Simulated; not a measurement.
# Re2Ga2Si2, a composed functional: a self-consistent calculation at fixed positions

Program: an electronic-structure code (development build), plane waves with its own PAW datasets. The cell is strained, with displaced atoms. It was generated, and needn't be a real material.

## Input

Lengths are in Å, energies in eV and positions fractional. Keys for the starting density, mixing and convergence are left out.

```yaml
crystal:
  lattice:
    - [3.262012, 0.095018, 0.003244]
    - [0.095018, 3.170727, 0.086302]
    - [0.008178, 0.217605, 7.863743]
  atoms:
    - { symbol: Re, position: [0.705346, 0.789842, 0.725435] }
    - { symbol: Re, position: [0.264766, 0.267495, 0.280117] }
    - { symbol: Ga, position: [0.276875, 0.237628, 0.898536] }
    - { symbol: Ga, position: [0.732923, 0.729985, 0.091919] }
    - { symbol: Si, position: [0.750009, 0.710465, 0.419497] }
    - { symbol: Si, position: [0.216384, 0.248038, 0.57105] }
kpoints:
  mp_grid: { grid: [6, 6, 3], shift: [0.0, 0.5, 0.0] }
magnetization:
  spin_polarized: false
scf:
  occupations: { method: fermi_dirac }
  lower_state_search: "off"
hamiltonian:
  pseudopotentials: { kind: paw }
  xc: { exchange: slater, correlation: pbe }
basis:
  ecutwfc: 420
```

## Result

- Free energy: -29578.1143 eV per cell, -4929.6857 eV per atom (its zero depends on the PAW datasets)
- Energy extrapolated to zero smearing: -29578.1107 eV per cell
- Valence electrons: 64
- k-points at the start of the run: 54
- Spin: not polarised

Electrons near each atom are the smooth valence density's integral over a sphere (radii in Å: Re 1.40, Ga 1.40, Si 1.40). The spheres may overlap, only waves up to 11 Å⁻¹ are summed, and the values aren't ionic charges.

| Atom | Electrons |
|---|---|
| Re 1 | 14.00 |
| Re 2 | 14.07 |
| Ga 3 | 12.50 |
| Ga 4 | 12.39 |
| Si 5 | 4.24 |
| Si 6 | 4.28 |

Long-wave Fourier components of the smooth valence density, as its integral over the cell times exp(-iG·r), in electrons:

| h k l | d, Å | Re | Im |
|---|---|---|---|
| 0 0 1 | 7.855 | 9.40 | 0.51 |
| 0 0 2 | 3.928 | -10.2 | 1.27 |
| 1 0 0 | 3.258 | -5.72 | -0.22 |
| 0 1 0 | 3.163 | 0.48 | -0.32 |
| 1 0 -1 | 3.010 | 3.01 | 2.54 |
| 1 0 1 | 3.009 | -6.49 | -1.10 |
| 0 1 1 | 2.991 | -5.00 | 4.82 |
| 0 1 -1 | 2.880 | 3.98 | -3.36 |
| 0 0 3 | 2.618 | 2.56 | -0.78 |
| 0 1 2 | 2.532 | 17.6 | 1.45 |
| 1 0 -2 | 2.508 | -17.0 | 1.22 |
| 1 0 2 | 2.507 | 20.3 | 0.67 |
| 0 1 -2 | 2.400 | -19.3 | 0.17 |
| 1 1 0 | 2.339 | -27.8 | -0.25 |

This state isn't known to be the ground state.
